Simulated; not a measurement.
# Ge2Y2Au2, a composed functional: a self-consistent calculation at fixed positions

Program: an electronic-structure code (development build), plane waves with its own PAW datasets. The cell is a known structure type with other elements put in, then strained and with its atoms displaced. It was generated, and needn't be a real material.

## Input

Lengths are in Å, energies in eV and positions fractional. Keys for the starting density, mixing and convergence are left out.

```yaml
crystal:
  lattice:
    - [4.26455, -0.003743, 0.000806]
    - [-2.135517, 3.693724, 0.023808]
    - [0.001418, 0.049197, 7.396627]
  atoms:
    - { symbol: Ge, position: [0.325004, 0.652996, 0.787288] }
    - { symbol: Ge, position: [0.657908, 0.349708, 0.288668] }
    - { symbol: "Y", position: [0.993352, 0.97517, 0.011629] }
    - { symbol: "Y", position: [0.984708, 0.975583, 0.510142] }
    - { symbol: Au, position: [0.364011, 0.676706, 0.233741] }
    - { symbol: Au, position: [0.677845, 0.333355, 0.724337] }
kpoints:
  mp_grid: { grid: [5, 5, 3], shift: [0.0, 0.0, 0.0] }
magnetization:
  spin_polarized: false
scf:
  occupations: { method: methfessel_paxton, width: 0.287 }
  lower_state_search: "off"
hamiltonian:
  pseudopotentials: { kind: paw }
  xc: { exchange: r2scan, correlation: pbe }
basis:
  ecutwfc: 500
```

## Result

- Free energy: -42651.3359 eV per cell, -7108.5560 eV per atom (its zero depends on the PAW datasets)
- Energy extrapolated to zero smearing: -42651.3357 eV per cell
- Valence electrons: 88
- k-points at the start of the run: 38
- Spin: not polarised

Electrons near each atom are the smooth valence density's integral over a sphere (radii in Å: Ge 1.40, Y 1.40, Au 1.40). The spheres may overlap, only waves up to 11 Å⁻¹ are summed, and the values aren't ionic charges.

| Atom | Electrons |
|---|---|
| Ge 1 | 13.35 |
| Ge 2 | 13.42 |
| Y 3 | 8.87 |
| Y 4 | 8.91 |
| Au 5 | 18.22 |
| Au 6 | 18.22 |

Long-wave Fourier components of the smooth valence density, as the integral over the cell of the density times exp(-iG·r), in electrons:

| h k l | d, Å | Re | Im |
|---|---|---|---|
| 0 0 1 | 7.396 | -1.14 | -0.19 |
| 0 0 2 | 3.698 | -32.8 | 1.07 |
| 1 -1 0 | 3.696 | -9.07 | -0.37 |
| 0 1 0 | 3.692 | -12.8 | 2.53 |
| 1 0 0 | 3.690 | -13.0 | 2.32 |
| 0 1 1 | 3.321 | 6.50 | 6.38 |
| 1 -1 -1 | 3.314 | -3.58 | 10.4 |
| 1 0 1 | 3.311 | -3.28 | -3.72 |
| 1 -1 1 | 3.298 | 4.27 | 3.67 |
| 1 0 -1 | 3.293 | 3.86 | -11.0 |
| 0 1 -1 | 3.286 | -5.38 | 7.51 |
| 0 1 2 | 2.630 | 26.5 | -2.82 |
| 1 -1 -2 | 2.622 | 25.0 | 0.40 |
| 1 0 2 | 2.621 | 29.0 | -2.67 |

This state isn't known to be the ground state.
